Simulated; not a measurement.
# Tl2Gd4, PBE: a self-consistent calculation at fixed positions

Program: an electronic-structure code (development build), plane waves with its own PAW datasets. The cell is strained, with displaced atoms. It was generated, and needn't be a real material.

## Input

Lengths are in Å, energies in eV and positions fractional. Keys for the starting density, mixing and convergence are left out.

```yaml
crystal:
  lattice:
    - [2.550366, 4.574925, 0.012251]
    - [-2.616715, 4.613232, 0.011422]
    - [0.001035, 0.01705, 6.829928]
  atoms:
    - { symbol: Tl, position: [0.273609, 0.375658, 0.233835] }
    - { symbol: Tl, position: [0.704563, 0.670765, 0.735237] }
    - { symbol: Gd, position: [0.345645, 0.294611, 0.754088] }
    - { symbol: Gd, position: [0.629552, 0.683615, 0.228354] }
    - { symbol: Gd, position: [0.021986, 0.018797, 0.983896] }
    - { symbol: Gd, position: [0.97906, 0.026495, 0.47504] }
kpoints:
  mp_grid: { grid: [4, 4, 3], shift: [0.0, 0.0, 0.5] }
magnetization:
  spin_polarized: false
scf:
  occupations: { method: fermi_dirac }
  lower_state_search: "off"
hamiltonian:
  pseudopotentials: { kind: paw }
  xc: pbe
basis:
  ecutwfc: 420
```

## Result

- Free energy: -60190.7732 eV per cell, -10031.7955 eV per atom (its zero depends on the PAW datasets)
- Energy extrapolated to zero smearing: -60189.1997 eV per cell
- Valence electrons: 98
- k-points at the start of the run: 26
- Spin: not polarised

Electrons near each atom are the smooth valence density's integral over a sphere (radii in Å: Tl 1.40, Gd 1.40). The spheres may overlap, only waves up to 11 Å⁻¹ are summed, and the values aren't ionic charges.

| Atom | Electrons |
|---|---|
| Tl 1 | 11.51 |
| Tl 2 | 11.52 |
| Gd 3 | 15.98 |
| Gd 4 | 15.97 |
| Gd 5 | 15.94 |
| Gd 6 | 15.89 |

Long-wave Fourier components of the smooth valence density, as its integral over the cell times exp(-iG·r), in electrons:

| h k l | d, Å | Re | Im |
|---|---|---|---|
| 0 0 1 | 6.830 | 2.79 | -0.72 |
| 1 1 0 | 4.594 | 0.35 | -5.15 |
| 0 1 0 | 4.532 | 6.38 | -2.88 |
| 1 0 0 | 4.476 | 5.86 | -1.74 |
| 1 1 1 | 3.821 | -8.94 | -7.76 |
| 1 1 -1 | 3.803 | 6.69 | 2.16 |
| 0 1 1 | 3.780 | 8.73 | 3.40 |
| 0 1 -1 | 3.772 | -10.4 | -2.40 |
| 1 0 1 | 3.748 | 1.81 | -4.37 |
| 1 0 -1 | 3.739 | -4.14 | -3.57 |
| 0 0 2 | 3.415 | -16.0 | 0.32 |
| 1 1 2 | 2.747 | 34.1 | 4.96 |
| 1 1 -2 | 2.734 | 37.9 | -9.24 |
| 0 1 2 | 2.730 | 35.7 | 4.27 |

This state isn't known to be the ground state.
